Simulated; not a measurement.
# Ce3Pd3Tl3, r2SCAN: a self-consistent calculation at fixed positions

Program: an electronic-structure code (development build), plane waves with its own PAW datasets. The cell is a known structure type with other elements put in, at an estimated volume. It was generated, and needn't be a real material.

## Input

Lengths are in Å, energies in eV and positions fractional. Keys for the starting density, mixing and convergence are left out.

```yaml
crystal:
  lattice:
    - [7.83901, 0.0, 0.0]
    - [-3.919505, 6.788784, 0.0]
    - [0.0, 0.0, 4.009614]
  atoms:
    - { symbol: Ce, position: [0.585, 0.0, 0.5] }
    - { symbol: Ce, position: [0.415, 0.415, 0.5] }
    - { symbol: Ce, position: [0.0, 0.585, 0.5] }
    - { symbol: Pd, position: [0.0, 0.0, 0.5] }
    - { symbol: Tl, position: [0.245, 0.0, 0.0] }
    - { symbol: Tl, position: [0.755, 0.755, 0.0] }
    - { symbol: Tl, position: [0.0, 0.245, 0.0] }
    - { symbol: Pd, position: [0.3333, 0.6667, 0.0] }
    - { symbol: Pd, position: [0.6667, 0.3333, 0.0] }
kpoints:
  mp_grid: { grid: [3, 3, 5], shift: [0.0, 0.0, 0.5] }
magnetization:
  spin_polarized: false
scf:
  occupations: { method: methfessel_paxton, width: 0.0191 }
  lower_state_search: standard
hamiltonian:
  pseudopotentials: { kind: paw }
  xc: r2scan
basis:
  ecutwfc: 500
```

## Result

- Free energy: -75107.3619 eV per cell, -8345.2624 eV per atom (its zero depends on the PAW datasets)
- Energy extrapolated to zero smearing: -75107.3613 eV per cell
- Valence electrons: 129
- k-points at the start of the run: 12
- Spin: not polarised

Electrons near each atom are the smooth valence density's integral over a sphere (radii in Å: Ce 1.40, Pd 1.40, Tl 1.40). The spheres may overlap, only waves up to 11 Å⁻¹ are summed, and the values aren't ionic charges.

| Atom | Electrons |
|---|---|
| Ce 1 | 9.26 |
| Ce 2 | 9.26 |
| Ce 3 | 9.26 |
| Pd 4 | 17.42 |
| Tl 5 | 11.46 |
| Tl 6 | 11.45 |
| Tl 7 | 11.46 |
| Pd 8 | 17.33 |
| Pd 9 | 17.33 |

Long-wave Fourier components of the smooth valence density, as its integral over the cell times exp(-iG·r), in electrons:

| h k l | d, Å | Re | Im |
|---|---|---|---|
| 0 1 0 | 6.789 | 5.06 | 0.00 |
| 1 0 0 | 6.789 | 5.06 | 0.00 |
| 1 -1 0 | 6.789 | 5.04 | 0.00 |
| 0 0 1 | 4.010 | 20.8 | 0.00 |
| 1 1 0 | 3.920 | 25.3 | -4.73 |
| 1 -2 0 | 3.920 | 25.3 | -4.73 |
| 2 -1 0 | 3.920 | 25.3 | 4.73 |
| 0 1 1 | 3.452 | -13.4 | 0.00 |
| 0 1 -1 | 3.452 | -13.4 | 0.00 |
| 1 0 1 | 3.452 | -13.4 | 0.00 |
| 1 0 -1 | 3.452 | -13.4 | 0.00 |
| 1 -1 1 | 3.452 | -13.4 | 0.00 |
| 1 -1 -1 | 3.452 | -13.4 | 0.00 |
| 0 2 0 | 3.394 | 2.86 | 0.00 |

This state isn't known to be the ground state.
